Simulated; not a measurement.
# AuCl, HSE06: a self-consistent calculation at fixed positions

Program: an electronic-structure code (development build), plane waves with its own PAW datasets. The cell is a known structure type with other elements put in, at an estimated volume. It was generated, and needn't be a real material.

## Input

Lengths are in Å, energies in eV and positions fractional. Keys for the starting density, mixing and convergence are left out.

```yaml
crystal:
  lattice:
    - [0.0, 2.785904, 2.785904]
    - [2.785904, 0.0, 2.785904]
    - [2.785904, 2.785904, 0.0]
  atoms:
    - { symbol: Au, position: [0.5, 0.5, 0.5] }
    - { symbol: Cl, position: [0.0, 0.0, 0.0] }
kpoints:
  mp_grid: { grid: [3, 3, 3], shift: [0, 0, 0] }
magnetization:
  spin_polarized: false
scf:
  occupations: { method: fermi_dirac, width: 0.1102 }
hamiltonian:
  pseudopotentials: { kind: paw }
  xc: hse06
basis:
  ecutwfc: 420
```

## Result

The hybrid ran on the mesh above. Its free energy and density were then corrected to a 6×6×6 mesh, by adding the change that a PBE run showed between the two meshes.

- Free energy: -14232.0009 eV per cell, -7116.0005 eV per atom (its zero depends on the PAW datasets)
- Valence electrons: 26
- k-points at the start of the run: 4
- Spin: not polarised

Electrons near each atom are the smooth valence density's integral over a sphere (radii in Å: Au 1.40, Cl 1.28). The spheres may overlap, only waves up to 11 Å⁻¹ are summed, and the values aren't ionic charges.

| Atom | Electrons |
|---|---|
| Au 1 | 17.62 |
| Cl 2 | 6.19 |

Long-wave Fourier components of the smooth valence density, as the integral over the cell of the density times exp(-iG·r), in electrons:

| h k l | d, Å | Re | Im |
|---|---|---|---|
| 0 0 1 | 3.217 | -8.66 | 0.00 |
| 0 1 0 | 3.217 | -8.66 | 0.00 |
| 1 0 0 | 3.217 | -8.66 | 0.00 |
| 1 1 1 | 3.217 | -8.66 | 0.00 |
| 0 1 1 | 2.786 | 14.1 | 0.00 |
| 1 0 1 | 2.786 | 14.1 | 0.00 |
| 1 1 0 | 2.786 | 14.1 | 0.00 |
| 0 1 -1 | 1.970 | 8.30 | 0.00 |
| 1 0 -1 | 1.970 | 8.30 | 0.00 |
| 1 1 2 | 1.970 | 8.30 | 0.00 |
| 1 2 1 | 1.970 | 8.30 | 0.00 |
| 1 -1 0 | 1.970 | 8.30 | 0.00 |
| 2 1 1 | 1.970 | 8.30 | 0.00 |
| 0 1 2 | 1.680 | -4.52 | 0.00 |

This state isn't known to be the ground state.
